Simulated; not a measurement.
# Ta2Se6Fe2, PBE with spin-orbit coupling: a self-consistent calculation at fixed positions

Program: an electronic-structure code (development build), plane waves with its own PAW datasets. The cell is a known structure type with other elements put in, then strained and with its atoms displaced. It was generated, and needn't be a real material.

## Input

Lengths are in Å, energies in eV and positions fractional. Keys for the starting density, mixing and convergence are left out.

```yaml
crystal:
  lattice:
    - [6.735544, 0.057143, -0.055744]
    - [0.027966, 3.342386, -0.01696]
    - [-3.045245, -0.069279, 8.960139]
  atoms:
    - { symbol: Ta, position: [0.32911, 0.380889, 0.308626] }
    - { symbol: Ta, position: [0.683365, 0.856527, 0.696831] }
    - { symbol: Se, position: [0.928647, 0.350525, 0.172228] }
    - { symbol: Se, position: [0.077701, 0.796848, 0.814519] }
    - { symbol: Se, position: [0.490926, 0.904865, 0.151805] }
    - { symbol: Se, position: [0.528918, 0.364785, 0.8463] }
    - { symbol: Se, position: [0.708176, 0.422877, 0.487129] }
    - { symbol: Se, position: [0.274112, 0.8831, 0.503462] }
    - { symbol: Fe, position: [0.122784, 0.856244, 0.097233] }
    - { symbol: Fe, position: [0.902759, 0.363266, 0.915047] }
kpoints:
  mp_grid: { grid: [3, 5, 2], shift: [0.5, 0.5, 0.5] }
magnetization:
  noncollinear: true
  spin_orbit: true
scf:
  occupations: { method: cold, width: 0.0265 }
hamiltonian:
  pseudopotentials: { kind: paw_fr }
  xc: pbe
basis:
  ecutwfc: 420
```

## Result

- Free energy: -61691.0680 eV per cell, -6169.1068 eV per atom (its zero depends on the PAW datasets)
- Energy extrapolated to zero smearing: -61691.0671 eV per cell
- Valence electrons: 154
- k-points at the start of the run: 15
- Spin: spinor wavefunctions, with every site's spin moment under 0.01 μB

Electrons near each atom are the smooth valence density's integral over a sphere (radii in Å: Ta 1.40, Se 1.40, Fe 1.40). The spheres may overlap, only waves up to 11 Å⁻¹ are summed, and the values aren't ionic charges.

| Atom | Electrons |
|---|---|
| Ta 1 | 11.32 |
| Ta 2 | 11.28 |
| Se 3 | 15.21 |
| Se 4 | 15.13 |
| Se 5 | 15.04 |
| Se 6 | 15.10 |
| Se 7 | 15.17 |
| Se 8 | 15.11 |
| Fe 9 | 16.15 |
| Fe 10 | 16.16 |

Long-wave Fourier components of the smooth valence density, as its integral over the cell times exp(-iG·r), in electrons:

| h k l | d, Å | Re | Im |
|---|---|---|---|
| 0 0 1 | 8.934 | 17.7 | -1.10 |
| 1 0 0 | 6.359 | 4.07 | -0.50 |
| 1 0 -1 | 6.243 | 40.9 | -0.60 |
| 1 0 1 | 4.524 | 5.25 | 1.78 |
| 0 0 2 | 4.467 | -2.10 | -0.29 |
| 1 0 -2 | 4.400 | 5.32 | 1.52 |
| 2 0 -1 | 3.366 | 28.1 | -0.02 |
| 0 1 0 | 3.342 | -4.46 | 3.05 |
| 1 0 2 | 3.194 | 0.20 | -1.32 |
| 2 0 0 | 3.179 | 10.4 | -5.56 |
| 0 1 -1 | 3.140 | 6.63 | -0.43 |
| 2 0 -2 | 3.121 | -19.5 | 0.86 |
| 1 0 -3 | 3.121 | 7.02 | 0.95 |
| 0 1 1 | 3.120 | -5.24 | -6.85 |

A later search on this cell and these settings reached a state 45 meV per atom lower, so the state above isn't the ground state.
